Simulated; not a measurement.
# Ba4Ge2Sn2N2, PBEsol with spin-orbit coupling: a self-consistent calculation at fixed positions

Program: an electronic-structure code (development build), plane waves with its own PAW datasets. The cell is a known structure type with other elements put in, then strained and with its atoms displaced. It was generated, and needn't be a real material.

## Input

Lengths are in Å, energies in eV and positions fractional. Keys for the starting density, mixing and convergence are left out.

```yaml
crystal:
  lattice:
    - [7.432051, -0.013854, -0.002502]
    - [-0.008046, 4.33935, 0.002361]
    - [-3.091459, 0.0107, 9.093445]
  atoms:
    - { symbol: Ba, position: [0.794566, 0.232392, 0.034217] }
    - { symbol: Ba, position: [0.202002, 0.742999, 0.955932] }
    - { symbol: Ba, position: [0.810391, 0.238579, 0.616901] }
    - { symbol: Ba, position: [0.188017, 0.752313, 0.379631] }
    - { symbol: Ge, position: [0.341214, 0.257564, 0.703421] }
    - { symbol: Ge, position: [0.660628, 0.743912, 0.299712] }
    - { symbol: Sn, position: [0.458531, 0.251171, 0.245747] }
    - { symbol: Sn, position: [0.5407, 0.747492, 0.756542] }
    - { symbol: "N", position: [0.18896, 0.26481, 0.169892] }
    - { symbol: "N", position: [0.808673, 0.743316, 0.818867] }
kpoints:
  mp_grid: { grid: [3, 4, 2], shift: [0.5, 0.0, 0.5] }
magnetization:
  noncollinear: true
  spin_orbit: true
scf:
  occupations: { method: fermi_dirac }
hamiltonian:
  pseudopotentials: { kind: paw_fr }
  xc: pbesol
basis:
  ecutwfc: 420
```

## Result

- Free energy: -44641.5511 eV per cell, -4464.1551 eV per atom (its zero depends on the PAW datasets)
- Energy extrapolated to zero smearing: -44641.4843 eV per cell
- Valence electrons: 106
- k-points at the start of the run: 12
- Spin: spinor wavefunctions, with every site's spin moment under 0.01 μB

Electrons near each atom are the smooth valence density's integral over a sphere (radii in Å: Ba 1.40, Ge 1.40, Sn 1.40, N 1.02). The spheres may overlap, only waves up to 11 Å⁻¹ are summed, and the values aren't ionic charges.

| Atom | Electrons |
|---|---|
| Ba 1 | 7.39 |
| Ba 2 | 7.38 |
| Ba 3 | 7.37 |
| Ba 4 | 7.37 |
| Ge 5 | 12.92 |
| Ge 6 | 12.91 |
| Sn 7 | 12.74 |
| Sn 8 | 12.78 |
| N 9 | 4.77 |
| N 10 | 4.79 |

Long-wave Fourier components of the smooth valence density, as its integral over the cell times exp(-iG·r), in electrons:

| h k l | d, Å | Re | Im |
|---|---|---|---|
| 0 0 1 | 9.092 | 1.41 | 0.61 |
| 1 0 0 | 7.036 | -24.1 | 0.13 |
| 1 0 -1 | 6.708 | 4.52 | -0.33 |
| 1 0 1 | 4.858 | 6.01 | -0.51 |
| 0 0 2 | 4.546 | -34.4 | 1.00 |
| 1 0 -2 | 4.544 | 34.3 | 0.67 |
| 0 1 0 | 4.339 | -0.95 | 0.06 |
| 0 1 1 | 3.918 | -1.53 | -0.29 |
| 0 1 -1 | 3.914 | 1.58 | -0.31 |
| 2 0 -1 | 3.707 | 15.7 | -0.13 |
| 1 -1 0 | 3.699 | 13.6 | 1.02 |
| 1 1 0 | 3.688 | -12.1 | 1.40 |
| 1 -1 -1 | 3.650 | 2.24 | 0.57 |
| 1 1 -1 | 3.637 | -1.87 | 0.14 |

This state isn't known to be the ground state.
